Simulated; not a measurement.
# Au3PdPb2P4, a composed functional: a self-consistent calculation at fixed positions

Program: an electronic-structure code (development build), plane waves with its own PAW datasets. The cell is a crystal's, with a point defect. It was generated, and needn't be a real material.

## Input

Lengths are in Å, energies in eV and positions fractional. Keys for the starting density, mixing and convergence are left out.

```yaml
crystal:
  lattice:
    - [3.258922, -0.010522, -0.037576]
    - [1.647947, -5.728424, -0.043233]
    - [0.130252, -0.048232, -11.455663]
  atoms:
    - { symbol: Au, position: [0.201738, 0.556417, 0.753599] }
    - { symbol: Pd, position: [0.802577, 0.438776, 0.24198] }
    - { symbol: Au, position: [0.023082, 0.007995, 0.996816] }
    - { symbol: Au, position: [0.971345, 0.002812, 0.507676] }
    - { symbol: Pb, position: [0.522414, 0.028988, 0.748308] }
    - { symbol: Pb, position: [0.51171, 0.960243, 0.227631] }
    - { symbol: P, position: [0.162729, 0.597807, 0.957504] }
    - { symbol: P, position: [0.780372, 0.403054, 0.45026] }
    - { symbol: P, position: [0.817182, 0.401119, 0.033761] }
    - { symbol: P, position: [0.2064, 0.619128, 0.55403] }
kpoints:
  mp_grid: { grid: [4, 2, 1], shift: [0, 0, 0] }
magnetization:
  spin_polarized: false
scf:
  occupations: { method: fermi_dirac }
hamiltonian:
  pseudopotentials: { kind: paw }
  xc: { exchange: pbe, correlation: pbe, exx: { coeff: 0.129 } }
basis:
  ecutwfc: 420
```

## Result

The hybrid ran on the mesh above. Its free energy and density were then corrected to a 6×3×2 mesh, by adding the change that a PBE run showed between the two meshes.

- Free energy: -73260.2798 eV per cell, -7326.0280 eV per atom (its zero depends on the PAW datasets)
- Valence electrons: 123
- k-points at the start of the run: 6
- Spin: not polarised

Electrons near each atom are the smooth valence density's integral over a sphere (radii in Å: Au 1.40, Pd 1.40, Pb 1.40, P 1.39). The spheres may overlap, only waves up to 11 Å⁻¹ are summed, and the values aren't ionic charges.

| Atom | Electrons |
|---|---|
| Au 1 | 18.01 |
| Pd 2 | 17.27 |
| Au 3 | 17.99 |
| Au 4 | 17.99 |
| Pb 5 | 11.93 |
| Pb 6 | 11.90 |
| P 7 | 5.09 |
| P 8 | 4.66 |
| P 9 | 5.12 |
| P 10 | 4.92 |

Long-wave Fourier components of the smooth valence density, as its integral over the cell times exp(-iG·r), in electrons:

| h k l | d, Å | Re | Im |
|---|---|---|---|
| 0 0 1 | 11.453 | 3.22 | 2.64 |
| 0 0 2 | 5.726 | -9.25 | -4.99 |
| 0 1 0 | 5.723 | 13.1 | -0.24 |
| 0 1 1 | 5.137 | -8.99 | -0.10 |
| 0 1 -1 | 5.102 | 8.85 | -1.24 |
| 0 1 2 | 4.065 | 29.9 | -4.34 |
| 0 1 -2 | 4.031 | 28.8 | 2.00 |
| 0 0 3 | 3.818 | -5.41 | 2.07 |
| 0 1 3 | 3.188 | 1.27 | 0.91 |
| 0 1 -3 | 3.164 | -3.28 | -2.95 |
| 1 1 0 | 3.139 | 12.3 | 0.78 |
| 1 0 0 | 3.128 | 18.7 | 2.04 |
| 1 1 1 | 3.046 | -31.2 | -3.72 |
| 1 0 1 | 3.033 | 23.9 | -2.71 |

This state isn't known to be the ground state.
